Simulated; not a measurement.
# Ni2F4, PBE +U: a self-consistent calculation at fixed positions

Program: an electronic-structure code (development build), plane waves with its own PAW datasets. The cell matches entry 9009077 of the Crystallography Open Database, at 0.989 times its volume per atom.

## Input

Lengths are in Å, energies in eV and positions fractional. Keys for the starting density, mixing and convergence are left out.

```yaml
crystal:
  lattice:
    - [4.63410627, 0.0, 0.0]
    - [0.0, 4.63410627, 0.0]
    - [0.0, 0.0, 3.07266376]
  atoms:
    - { symbol: Ni, position: [0.0, 0.0, 0.0], spin: 2.0 }
    - { symbol: Ni, position: [0.5, 0.5, 0.5], spin: -2.0 }
    - { symbol: F, position: [0.302, 0.302, 0.0], spin: 0.0 }
    - { symbol: F, position: [0.198, 0.802, 0.5], spin: 0.0 }
    - { symbol: F, position: [0.698, 0.698, 0.0], spin: 0.0 }
    - { symbol: F, position: [0.802, 0.198, 0.5], spin: 0.0 }
kpoints:
  mp_grid: { grid: [4, 4, 6], shift: [0.5, 0.5, 0.0] }
magnetization:
  spin_polarized: true
scf:
  occupations: { method: fermi_dirac }
hamiltonian:
  pseudopotentials: { kind: paw }
  xc: pbe
  hubbard:
    projectors: all-electron-ortho-atomic
    sites: [{ species: Ni, l: d, u_eff: 3.71 }]
basis:
  ecutwfc: 420
```

## Result

- Free energy: -14911.0046 eV per cell, -2485.1674 eV per atom (its zero depends on the PAW datasets)
- Energy extrapolated to zero smearing: -14911.0046 eV per cell
- Valence electrons: 64
- k-points at the start of the run: 24
- Spin: collinear
- Total spin moment of the cell: about 0.0 μB

Electrons near each atom are the smooth valence density's integral over a sphere (radii in Å: Ni 1.38, F 0.96). The spheres may overlap, only waves up to 11 Å⁻¹ are summed, and the values aren't ionic charges. The spin moments are the program's own, from other spheres that don't overlap.

| Atom | Electrons | Spin moment, μB |
|---|---|---|
| Ni 1 | 17.63 | 1.70 |
| Ni 2 | 17.63 | -1.70 |
| F 3 | 6.74 | -0.03 |
| F 4 | 6.74 | 0.03 |
| F 5 | 6.74 | -0.03 |
| F 6 | 6.74 | 0.03 |

Long-wave Fourier components of the smooth valence density, as its integral over the cell times exp(-iG·r), in electrons:

| h k l | d, Å | Re | Im |
|---|---|---|---|
| 1 1 0 | 3.277 | 30.1 | 0.00 |
| 1 -1 0 | 3.277 | 30.1 | 0.00 |
| 0 1 1 | 2.561 | 18.4 | 0.00 |
| 0 1 -1 | 2.561 | 18.4 | 0.00 |
| 1 0 1 | 2.561 | 18.4 | 0.00 |
| 1 0 -1 | 2.561 | 18.4 | 0.00 |
| 0 2 0 | 2.317 | 8.79 | 0.00 |
| 2 0 0 | 2.317 | 8.79 | 0.00 |
| 1 1 1 | 2.241 | -16.0 | 0.00 |
| 1 1 -1 | 2.241 | -16.0 | 0.00 |
| 1 -1 1 | 2.241 | 16.0 | 0.00 |
| 1 -1 -1 | 2.241 | 16.0 | 0.00 |
| 1 2 0 | 2.072 | 9.54 | 0.00 |
| 1 -2 0 | 2.072 | -9.54 | 0.00 |

This state isn't known to be the ground state.
